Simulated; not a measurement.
# K4H4O4, a composed functional: a self-consistent calculation at fixed positions

Program: an electronic-structure code (development build), plane waves with its own PAW datasets. The cell is strained, with displaced atoms. It was generated, and needn't be a real material.

## Input

Lengths are in Å, energies in eV and positions fractional. Keys for the starting density, mixing and convergence are left out.

```yaml
crystal:
  lattice:
    - [6.095477, -0.012291, 0.048985]
    - [-0.008208, 4.111259, 0.009648]
    - [-2.714146, 0.023312, 7.051356]
  atoms:
    - { symbol: K, position: [0.77753, 0.236238, 0.052969] }
    - { symbol: K, position: [0.743791, 0.745223, 0.451594] }
    - { symbol: K, position: [0.222587, 0.739934, 0.932101] }
    - { symbol: K, position: [0.269416, 0.235228, 0.562877] }
    - { symbol: H, position: [0.308305, 0.14373, 0.240106] }
    - { symbol: H, position: [0.197983, 0.635177, 0.261477] }
    - { symbol: H, position: [0.698952, 0.837701, 0.759969] }
    - { symbol: H, position: [0.818931, 0.360789, 0.737411] }
    - { symbol: O, position: [0.453998, 0.256254, 0.209633] }
    - { symbol: O, position: [0.041101, 0.767136, 0.274006] }
    - { symbol: O, position: [0.540294, 0.736543, 0.791598] }
    - { symbol: O, position: [0.941881, 0.254568, 0.707902] }
kpoints:
  mp_grid: { grid: [3, 5, 3], shift: [0.0, 0.0, 0.0] }
magnetization:
  spin_polarized: false
scf:
  occupations: { method: fermi_dirac }
  lower_state_search: "off"
hamiltonian:
  pseudopotentials: { kind: paw }
  xc: { exchange: r2scan, correlation: pbe }
basis:
  ecutwfc: 500
```

## Result

- Free energy: -8513.7850 eV per cell, -709.4821 eV per atom (its zero depends on the PAW datasets)
- Energy extrapolated to zero smearing: -8513.7850 eV per cell
- Valence electrons: 64
- k-points at the start of the run: 23
- Spin: not polarised

Electrons near each atom are the smooth valence density's integral over a sphere (radii in Å: K 1.40, H 0.66, O 0.95). The spheres may overlap, only waves up to 11 Å⁻¹ are summed, and the values aren't ionic charges.

| Atom | Electrons |
|---|---|
| K 1 | 7.87 |
| K 2 | 7.87 |
| K 3 | 7.87 |
| K 4 | 7.86 |
| H 5 | 0.82 |
| H 6 | 0.75 |
| H 7 | 0.73 |
| H 8 | 1.10 |
| O 9 | 5.70 |
| O 10 | 5.68 |
| O 11 | 5.67 |
| O 12 | 5.84 |

Long-wave Fourier components of the smooth valence density, as its integral over the cell times exp(-iG·r), in electrons:

| h k l | d, Å | Re | Im |
|---|---|---|---|
| 0 0 1 | 7.073 | 0.41 | 1.16 |
| 1 0 0 | 5.706 | 1.23 | 0.43 |
| 1 0 -1 | 5.482 | -2.65 | 0.00 |
| 0 1 0 | 4.111 | 0.20 | -0.01 |
| 1 0 1 | 3.831 | -1.49 | -0.69 |
| 1 0 -2 | 3.632 | 0.03 | 1.87 |
| 0 1 1 | 3.562 | -0.52 | -0.78 |
| 0 1 -1 | 3.547 | 0.02 | 1.20 |
| 0 0 2 | 3.536 | -3.16 | -1.03 |
| 1 -1 0 | 3.339 | 0.19 | -0.62 |
| 1 1 0 | 3.332 | 0.56 | 0.38 |
| 1 -1 -1 | 3.298 | -1.06 | 2.48 |
| 1 1 -1 | 3.280 | 0.86 | 1.28 |
| 2 0 -1 | 3.043 | 1.05 | 0.11 |

This state isn't known to be the ground state.
